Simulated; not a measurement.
# Pd4Lu4Pb2, r2SCAN: a self-consistent calculation at fixed positions

Program: an electronic-structure code (development build), plane waves with its own PAW datasets. The cell matches entry 1532880 of the Crystallography Open Database, at 1.045 times its volume per atom.

## Input

Lengths are in Å, energies in eV and positions fractional. Keys for the starting density, mixing and convergence are left out.

```yaml
crystal:
  lattice:
    - [7.807374, 0.0, 0.0]
    - [0.0, 7.807374, 0.0]
    - [0.0, 0.0, 3.612826]
  atoms:
    - { symbol: Pd, position: [0.3717, 0.8717, 0.0] }
    - { symbol: Pd, position: [0.1283, 0.3717, 0.0] }
    - { symbol: Pd, position: [0.6283, 0.1283, 0.0] }
    - { symbol: Pd, position: [0.8717, 0.6283, 0.0] }
    - { symbol: Lu, position: [0.1684, 0.6684, 0.5] }
    - { symbol: Lu, position: [0.3316, 0.1684, 0.5] }
    - { symbol: Lu, position: [0.8316, 0.3316, 0.5] }
    - { symbol: Lu, position: [0.6684, 0.8316, 0.5] }
    - { symbol: Pb, position: [0.0, 0.0, 0.0] }
    - { symbol: Pb, position: [0.5, 0.5, 0.0] }
kpoints:
  mp_grid: { grid: [3, 3, 5], shift: [0.5, 0.5, 0.0] }
magnetization:
  spin_polarized: false
scf:
  occupations: { method: fermi_dirac, width: 0.0111 }
  lower_state_search: "off"
hamiltonian:
  pseudopotentials: { kind: paw }
  xc: r2scan
basis:
  ecutwfc: 500
```

## Result

- Free energy: -110767.8152 eV per cell, -11076.7815 eV per atom (its zero depends on the PAW datasets)
- Energy extrapolated to zero smearing: -110767.8146 eV per cell
- Valence electrons: 200
- k-points at the start of the run: 9
- Spin: not polarised

Electrons near each atom are the smooth valence density's integral over a sphere (radii in Å: Pd 1.40, Lu 1.40, Pb 1.40). The spheres may overlap, only waves up to 11 Å⁻¹ are summed, and the values aren't ionic charges.

| Atom | Electrons |
|---|---|
| Pd 1 | 17.40 |
| Pd 2 | 17.40 |
| Pd 3 | 17.40 |
| Pd 4 | 17.40 |
| Lu 5 | 22.83 |
| Lu 6 | 22.83 |
| Lu 7 | 22.83 |
| Lu 8 | 22.83 |
| Pb 9 | 12.08 |
| Pb 10 | 12.08 |

Long-wave Fourier components of the smooth valence density, as its integral over the cell times exp(-iG·r), in electrons:

| h k l | d, Å | Re | Im |
|---|---|---|---|
| 1 1 0 | 5.521 | -28.5 | 0.00 |
| 1 -1 0 | 5.521 | -28.5 | 0.00 |
| 0 2 0 | 3.904 | -23.9 | 0.00 |
| 2 0 0 | 3.904 | -23.9 | 0.00 |
| 0 0 1 | 3.613 | -4.39 | 0.00 |
| 1 2 0 | 3.492 | -17.9 | 0.00 |
| 1 -2 0 | 3.492 | 17.9 | 0.00 |
| 2 1 0 | 3.492 | 17.9 | 0.00 |
| 2 -1 0 | 3.492 | -17.9 | 0.00 |
| 1 1 1 | 3.023 | 9.20 | 0.00 |
| 1 1 -1 | 3.023 | 9.20 | 0.00 |
| 1 -1 1 | 3.023 | 9.20 | 0.00 |
| 1 -1 -1 | 3.023 | 9.20 | 0.00 |
| 2 2 0 | 2.760 | 31.4 | 0.00 |

This state isn't known to be the ground state.
